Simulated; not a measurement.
# Dy, PBE: a self-consistent calculation at fixed positions

Program: an electronic-structure code (development build), plane waves with its own PAW datasets. The cell is a known structure type with other elements put in, at an estimated volume. It was generated, and needn't be a real material.

## Input

Lengths are in Å, energies in eV and positions fractional. Keys for the starting density, mixing and convergence are left out.

```yaml
crystal:
  lattice:
    - [-2.029668, 2.029668, 1.674411]
    - [2.029668, -2.029668, 1.674411]
    - [2.029668, 2.029668, -1.674411]
  atoms:
    - { symbol: Dy, position: [0.0, 0.0, 0.0] }
kpoints:
  mp_grid: { grid: [7, 7, 6], shift: [0.5, 0.5, 0.5] }
magnetization:
  spin_polarized: false
scf:
  occupations: { method: fermi_dirac }
  lower_state_search: "off"
hamiltonian:
  pseudopotentials: { kind: paw }
  xc: pbe
basis:
  ecutwfc: 420
```

## Result

- Free energy: -10601.7753 eV per cell, -10601.7753 eV per atom (its zero depends on the PAW datasets)
- Energy extrapolated to zero smearing: -10601.4316 eV per cell
- Valence electrons: 20
- k-points at the start of the run: 84
- Spin: not polarised

Electrons near each atom are the smooth valence density's integral over a sphere (radii in Å: Dy 1.40). The spheres may overlap, only waves up to 11 Å⁻¹ are summed, and the values aren't ionic charges.

| Atom | Electrons |
|---|---|
| Dy 1 | 18.04 |

Long-wave Fourier components of the smooth valence density, as its integral over the cell times exp(-iG·r), in electrons:

| h k l | d, Å | Re | Im |
|---|---|---|---|
| 0 0 1 | 2.870 | 12.2 | 0.00 |
| 1 -1 0 | 2.870 | 12.2 | 0.00 |
| 0 1 0 | 2.583 | 11.3 | 0.00 |
| 0 1 -1 | 2.583 | 11.3 | 0.00 |
| 1 0 0 | 2.583 | 11.3 | 0.00 |
| 1 0 -1 | 2.583 | 11.3 | 0.00 |
| 1 -1 1 | 2.030 | 8.92 | 0.00 |
| 1 -1 -1 | 2.030 | 8.92 | 0.00 |
| 1 1 -1 | 1.674 | 6.76 | 0.00 |
| 0 1 1 | 1.596 | 6.20 | 0.00 |
| 0 1 -2 | 1.596 | 6.20 | 0.00 |
| 1 0 1 | 1.596 | 6.20 | 0.00 |
| 1 0 -2 | 1.596 | 6.20 | 0.00 |
| 1 -2 0 | 1.596 | 6.20 | 0.00 |

This state isn't known to be the ground state.
